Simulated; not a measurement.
# I2Se4Sb2Mn2, PBE: a self-consistent calculation at fixed positions

Program: an electronic-structure code (development build), plane waves with its own PAW datasets. The cell is a crystal's, with a point defect. It was generated, and needn't be a real material.

## Input

Lengths are in Å, energies in eV and positions fractional. Keys for the starting density, mixing and convergence are left out.

```yaml
crystal:
  lattice:
    - [-0.043812, 4.057778, -0.020668]
    - [6.770764, -2.101182, 0.074604]
    - [0.129476, 0.049303, -10.104599]
  atoms:
    - { symbol: I, position: [0.356478, 0.729552, 0.920463] }
    - { symbol: I, position: [0.639071, 0.270675, 0.081924] }
    - { symbol: Se, position: [0.280508, 0.585056, 0.31576] }
    - { symbol: Sb, position: [0.711085, 0.410341, 0.688566] }
    - { symbol: Se, position: [0.122674, 0.174993, 0.733681] }
    - { symbol: Sb, position: [0.963259, 0.841203, 0.264709] }
    - { symbol: Se, position: [0.339944, 0.727908, 0.557361] }
    - { symbol: Se, position: [0.673551, 0.285553, 0.453664] }
    - { symbol: Mn, position: [0.99197, 0.982193, 0.490955], spin: 4.5 }
    - { symbol: Mn, position: [0.008275, 0.999284, 0.993916], spin: 4.5 }
kpoints:
  mp_grid: { grid: [5, 3, 2], shift: [0.0, 0.5, 0.0] }
magnetization:
  spin_polarized: true
scf:
  occupations: { method: fermi_dirac }
hamiltonian:
  pseudopotentials: { kind: paw }
  xc: pbe
total_charge: -1
basis:
  ecutwfc: 420
```

## Result

- Free energy: -57660.8842 eV per cell, -5766.0884 eV per atom (its zero depends on the PAW datasets)
- Energy extrapolated to zero smearing: -57660.8091 eV per cell
- Valence electrons: 159
- k-points at the start of the run: 16
- Spin: collinear
- Total spin moment of the cell: about 8.7 μB

Electrons near each atom are the smooth valence density's integral over a sphere (radii in Å: I 1.40, Se 1.40, Sb 1.40, Mn 1.40). The spheres may overlap, only waves up to 11 Å⁻¹ are summed, and the values aren't ionic charges. The spin moments are the program's own, from other spheres that don't overlap.

| Atom | Electrons | Spin moment, μB |
|---|---|---|
| I 1 | 15.15 | 0.06 |
| I 2 | 15.15 | 0.06 |
| Se 3 | 14.93 | -0.11 |
| Sb 4 | 13.12 | 0.03 |
| Se 5 | 15.13 | 0.04 |
| Sb 6 | 13.19 | -0.02 |
| Se 7 | 14.95 | -0.10 |
| Se 8 | 15.02 | 0.04 |
| Mn 9 | 14.06 | 3.81 |
| Mn 10 | 13.91 | 4.23 |

Long-wave Fourier components of the smooth valence density, as its integral over the cell times exp(-iG·r), in electrons:

| h k l | d, Å | Re | Im |
|---|---|---|---|
| 0 0 1 | 10.105 | -15.3 | 0.74 |
| 0 1 0 | 6.748 | 8.25 | 0.28 |
| 0 1 1 | 5.621 | 22.2 | -0.30 |
| 0 1 -1 | 5.603 | -3.85 | -2.19 |
| 0 0 2 | 5.053 | 18.9 | 1.82 |
| 0 1 2 | 4.051 | 2.06 | 2.86 |
| 0 1 -2 | 4.038 | 39.5 | 2.47 |
| 1 -1 0 | 3.909 | -0.38 | -3.34 |
| 1 0 0 | 3.862 | 9.99 | -7.96 |
| 1 -1 1 | 3.656 | -0.59 | 3.41 |
| 1 -1 -1 | 3.635 | 9.28 | -4.56 |
| 1 0 1 | 3.620 | 4.86 | -2.54 |
| 1 0 -1 | 3.595 | -7.74 | 1.62 |
| 0 2 0 | 3.374 | -22.7 | 2.42 |

This state isn't known to be the ground state.
